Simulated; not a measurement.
# SiMn3, PBE: a self-consistent calculation at fixed positions

Program: an electronic-structure code (development build), plane waves with its own PAW datasets. The cell is a known structure type with other elements put in, at an estimated volume. It was generated, and needn't be a real material.

## Input

Lengths are in Å, energies in eV and positions fractional. Keys for the starting density, mixing and convergence are left out.

```yaml
crystal:
  lattice:
    - [3.769283, 0.0, 0.0]
    - [0.0, 3.769283, 0.0]
    - [0.0, 0.0, 3.769283]
  atoms:
    - { symbol: Si, position: [0.0, 0.0, 0.0] }
    - { symbol: Mn, position: [0.0, 0.5, 0.5] }
    - { symbol: Mn, position: [0.5, 0.0, 0.5] }
    - { symbol: Mn, position: [0.5, 0.5, 0.0] }
kpoints:
  mp_grid: { grid: [5, 5, 5], shift: [0.5, 0.5, 0.5] }
magnetization:
  spin_polarized: false
scf:
  occupations: { method: fermi_dirac, width: 0.043 }
  lower_state_search: "off"
hamiltonian:
  pseudopotentials: { kind: paw }
  xc: pbe
basis:
  ecutwfc: 420
```

## Result

- Free energy: -12331.3643 eV per cell, -3082.8411 eV per atom (its zero depends on the PAW datasets)
- Energy extrapolated to zero smearing: -12331.3224 eV per cell
- Valence electrons: 49
- k-points at the start of the run: 10
- Spin: not polarised

Electrons near each atom are the smooth valence density's integral over a sphere (radii in Å: Si 1.40, Mn 1.40). The spheres may overlap, only waves up to 11 Å⁻¹ are summed, and the values aren't ionic charges.

| Atom | Electrons |
|---|---|
| Si 1 | 3.47 |
| Mn 2 | 14.61 |
| Mn 3 | 14.61 |
| Mn 4 | 14.61 |

Long-wave Fourier components of the smooth valence density, as the integral over the cell of the density times exp(-iG·r), in electrons:

| h k l | d, Å | Re | Im |
|---|---|---|---|
| 0 0 1 | 3.769 | -10.0 | 0.00 |
| 0 1 0 | 3.769 | -10.0 | 0.00 |
| 1 0 0 | 3.769 | -10.0 | 0.00 |
| 0 1 1 | 2.665 | -8.88 | 0.00 |
| 0 1 -1 | 2.665 | -8.88 | 0.00 |
| 1 0 1 | 2.665 | -8.88 | 0.00 |
| 1 0 -1 | 2.665 | -8.88 | 0.00 |
| 1 1 0 | 2.665 | -8.88 | 0.00 |
| 1 -1 0 | 2.665 | -8.88 | 0.00 |
| 1 1 1 | 2.176 | 24.4 | 0.00 |
| 1 1 -1 | 2.176 | 24.4 | 0.00 |
| 1 -1 1 | 2.176 | 24.4 | 0.00 |
| 1 -1 -1 | 2.176 | 24.4 | 0.00 |
| 0 0 2 | 1.885 | 20.8 | 0.00 |

This state isn't known to be the ground state. Spin polarisation was switched off, and a magnetic state may lie much lower.
